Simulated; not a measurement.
# I4Ge, Hartree-Fock: a self-consistent calculation at fixed positions

Program: an electronic-structure code (development build), plane waves with its own PAW datasets. The cell is a known structure type with other elements put in, then strained and with its atoms displaced. It was generated, and needn't be a real material.

## Input

Lengths are in Å, energies in eV and positions fractional. Keys for the starting density, mixing and convergence are left out.

```yaml
crystal:
  lattice:
    - [-4.139004, 4.041985, 3.993427]
    - [4.076591, -4.002423, 3.891453]
    - [4.137378, 4.000797, -3.953865]
  atoms:
    - { symbol: I, position: [0.33856, 0.371393, 0.347233] }
    - { symbol: I, position: [0.643725, 0.997917, 0.991285] }
    - { symbol: I, position: [0.01983, 0.037545, 0.669876] }
    - { symbol: I, position: [0.022447, 0.688007, 0.013375] }
    - { symbol: Ge, position: [0.994698, 0.977065, 0.012906] }
kpoints:
  mp_grid: { grid: [2, 2, 2], shift: [0, 0, 0] }
magnetization:
  spin_polarized: false
scf:
  occupations: { method: fermi_dirac }
hamiltonian:
  pseudopotentials: { kind: paw }
  xc: hf
basis:
  ecutwfc: 420
```

## Result

The hybrid ran on the mesh above. Its free energy and density were then corrected to a 3×3×3 mesh, by adding the change that a PBE run showed between the two meshes.

- Free energy: -34058.2128 eV per cell, -6811.6426 eV per atom (its zero depends on the PAW datasets)
- Valence electrons: 82
- k-points at the start of the run: 8
- Spin: not polarised

Electrons near each atom are the smooth valence density's integral over a sphere (radii in Å: I 1.40, Ge 1.40). The spheres may overlap, only waves up to 11 Å⁻¹ are summed, and the values aren't ionic charges.

| Atom | Electrons |
|---|---|
| I 1 | 15.12 |
| I 2 | 15.12 |
| I 3 | 15.10 |
| I 4 | 15.42 |
| Ge 5 | 13.45 |

Long-wave Fourier components of the smooth valence density, as its integral over the cell times exp(-iG·r), in electrons:

| h k l | d, Å | Re | Im |
|---|---|---|---|
| 1 -1 0 | 5.747 | 24.5 | 2.29 |
| 0 0 1 | 5.745 | 25.5 | -0.56 |
| 1 0 -1 | 5.732 | 23.9 | 1.44 |
| 1 0 0 | 5.658 | 24.0 | -4.31 |
| 0 1 0 | 5.644 | 24.9 | 1.36 |
| 0 1 -1 | 5.602 | 24.0 | 1.98 |
| 1 -1 -1 | 4.107 | -15.3 | -4.24 |
| 1 -1 1 | 4.021 | -16.4 | -4.00 |
| 1 1 -1 | 3.942 | -17.9 | 6.86 |
| 2 -1 -1 | 3.342 | 5.85 | -26.6 |
| 1 0 -2 | 3.329 | 3.62 | 30.2 |
| 0 1 1 | 3.306 | 12.6 | 33.1 |
| 2 -1 0 | 3.304 | 7.65 | -30.5 |
| 1 -2 0 | 3.295 | -2.27 | 24.8 |

This state isn't known to be the ground state.
